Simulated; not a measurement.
# Na4SP2, PBE: a self-consistent calculation at fixed positions

Program: an electronic-structure code (development build), plane waves with its own PAW datasets. The cell is a known structure type with other elements put in, then strained and with its atoms displaced. It was generated, and needn't be a real material.

## Input

Lengths are in Å, energies in eV and positions fractional. Keys for the starting density, mixing and convergence are left out.

```yaml
crystal:
  lattice:
    - [4.961211, 0.082463, 0.058678]
    - [-2.40919, 4.155565, 0.108726]
    - [0.051775, -2.527837, 8.322921]
  atoms:
    - { symbol: Na, position: [0.156464, 0.401741, 0.61717] }
    - { symbol: Na, position: [0.775606, 0.560795, 0.377238] }
    - { symbol: S, position: [0.987295, 0.965935, 0.026705] }
    - { symbol: P, position: [0.091143, 0.136945, 0.284822] }
    - { symbol: P, position: [0.938634, 0.823883, 0.713741] }
    - { symbol: Na, position: [0.408479, 0.824557, 0.203671] }
    - { symbol: Na, position: [0.573227, 0.197196, 0.78461] }
kpoints:
  mp_grid: { grid: [4, 5, 2], shift: [0.0, 0.0, 0.0] }
magnetization:
  spin_polarized: false
scf:
  occupations: { method: fermi_dirac }
  lower_state_search: "off"
hamiltonian:
  pseudopotentials: { kind: paw }
  xc: pbe
basis:
  ecutwfc: 420
```

## Result

- Free energy: -8360.4017 eV per cell, -1194.3431 eV per atom (its zero depends on the PAW datasets)
- Energy extrapolated to zero smearing: -8360.3252 eV per cell
- Valence electrons: 52
- k-points at the start of the run: 22
- Spin: not polarised

Electrons near each atom are the smooth valence density's integral over a sphere (radii in Å: Na 1.40, S 1.32, P 1.39). The spheres may overlap, only waves up to 11 Å⁻¹ are summed, and the values aren't ionic charges.

| Atom | Electrons |
|---|---|
| Na 1 | 8.36 |
| Na 2 | 8.33 |
| S 3 | 5.26 |
| P 4 | 4.49 |
| P 5 | 4.26 |
| Na 6 | 8.28 |
| Na 7 | 8.28 |

Long-wave Fourier components of the smooth valence density, as its integral over the cell times exp(-iG·r), in electrons:

| h k l | d, Å | Re | Im |
|---|---|---|---|
| 0 0 1 | 8.400 | -4.78 | -0.91 |
| 1 0 0 | 4.304 | 2.02 | 0.21 |
| 0 0 2 | 4.200 | -13.8 | -2.26 |
| 1 -1 0 | 4.159 | -0.76 | -3.01 |
| 0 1 -1 | 4.090 | 0.56 | 3.62 |
| 0 1 0 | 4.053 | -0.10 | -0.64 |
| 1 0 -1 | 4.030 | -4.05 | -1.71 |
| 1 -1 1 | 3.974 | -0.46 | -1.79 |
| 1 0 1 | 3.659 | -4.66 | 0.31 |
| 1 -1 -1 | 3.521 | -2.67 | 0.52 |
| 0 1 -2 | 3.389 | -6.28 | 3.30 |
| 0 1 1 | 3.328 | 25.9 | 0.99 |
| 1 -1 2 | 3.208 | 25.3 | 3.99 |
| 1 0 -2 | 3.202 | 25.0 | 3.74 |

This state isn't known to be the ground state.
